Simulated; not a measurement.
# Br4O4Sc4, PBE: a self-consistent calculation at fixed positions

Program: an electronic-structure code (development build), plane waves with its own PAW datasets. The cell is a slab in vacuum. It was generated, and needn't be a real material.

## Input

Lengths are in Å, energies in eV and positions fractional. Keys for the starting density, mixing and convergence are left out.

```yaml
crystal:
  lattice:
    - [3.947918, 0.0, 0.0]
    - [0.260631, 9.058298, 0.0]
    - [0.0, 0.0, 20.4533995]
  atoms:
    - { symbol: Br, position: [0.213506, 0.190255, 0.46677171] }
    - { symbol: Br, position: [0.232543, 0.178846, 0.6270313] }
    - { symbol: Br, position: [0.772371, 0.864273, 0.37005155] }
    - { symbol: Br, position: [0.747178, 0.848659, 0.54643671] }
    - { symbol: O, position: [0.775962, 0.464684, 0.36978923] }
    - { symbol: O, position: [0.758779, 0.464668, 0.54029571] }
    - { symbol: O, position: [0.261288, 0.55197, 0.46029707] }
    - { symbol: O, position: [0.191592, 0.561639, 0.62499698] }
    - { symbol: Sc, position: [0.290607, 0.403992, 0.37766103] }
    - { symbol: Sc, position: [0.257834, 0.419488, 0.53556851] }
    - { symbol: Sc, position: [0.705565, 0.588827, 0.4736735] }
    - { symbol: Sc, position: [0.716819, 0.6198, 0.63021077] }
kpoints:
  mp_grid: { grid: [5, 2, 1], shift: [0.5, 0.5, 0.0] }
magnetization:
  spin_polarized: false
scf:
  occupations: { method: fermi_dirac }
hamiltonian:
  pseudopotentials: { kind: paw }
  xc: pbe
basis:
  ecutwfc: 420
efield:
  axis: 3
  dipole_correction: true
  amplitude: 0.151
```

## Result

- Free energy: -21961.3599 eV per cell, -1830.1133 eV per atom (its zero depends on the PAW datasets)
- Energy extrapolated to zero smearing: -21961.3102 eV per cell
- Valence electrons: 96
- k-points at the start of the run: 5
- Spin: not polarised

Electrons near each atom are the smooth valence density's integral over a sphere (radii in Å: Br 1.40, O 0.95, Sc 1.40). The spheres may overlap, only waves up to 11 Å⁻¹ are summed, and the values aren't ionic charges.

| Atom | Electrons |
|---|---|
| Br 1 | 6.09 |
| Br 2 | 6.02 |
| Br 3 | 5.96 |
| Br 4 | 6.02 |
| O 5 | 5.63 |
| O 6 | 5.88 |
| O 7 | 5.85 |
| O 8 | 5.67 |
| Sc 9 | 9.68 |
| Sc 10 | 10.24 |
| Sc 11 | 10.71 |
| Sc 12 | 9.69 |

Long-wave Fourier components of the smooth valence density, as the integral over the cell of the density times exp(-iG·r), in electrons:

| h k l | d, Å | Re | Im |
|---|---|---|---|
| 0 0 1 | 20.453 | -79.1 | 1.26 |
| 0 0 2 | 10.227 | 39.5 | -2.09 |
| 0 1 0 | 9.058 | -41.9 | 1.42 |
| 0 1 1 | 8.282 | 32.3 | -1.22 |
| 0 1 -1 | 8.282 | 38.6 | -0.41 |
| 0 0 3 | 6.818 | -1.49 | 2.25 |
| 0 1 2 | 6.781 | -15.1 | -0.22 |
| 0 1 -2 | 6.781 | -24.6 | -0.80 |
| 0 1 3 | 5.447 | 0.41 | 1.71 |
| 0 1 -3 | 5.447 | 7.33 | 1.21 |
| 0 0 4 | 5.113 | -15.3 | -1.85 |
| 0 2 0 | 4.529 | 20.4 | -0.98 |
| 0 1 4 | 4.453 | 3.53 | -1.88 |
| 0 1 -4 | 4.453 | 5.07 | -0.69 |

This state isn't known to be the ground state.
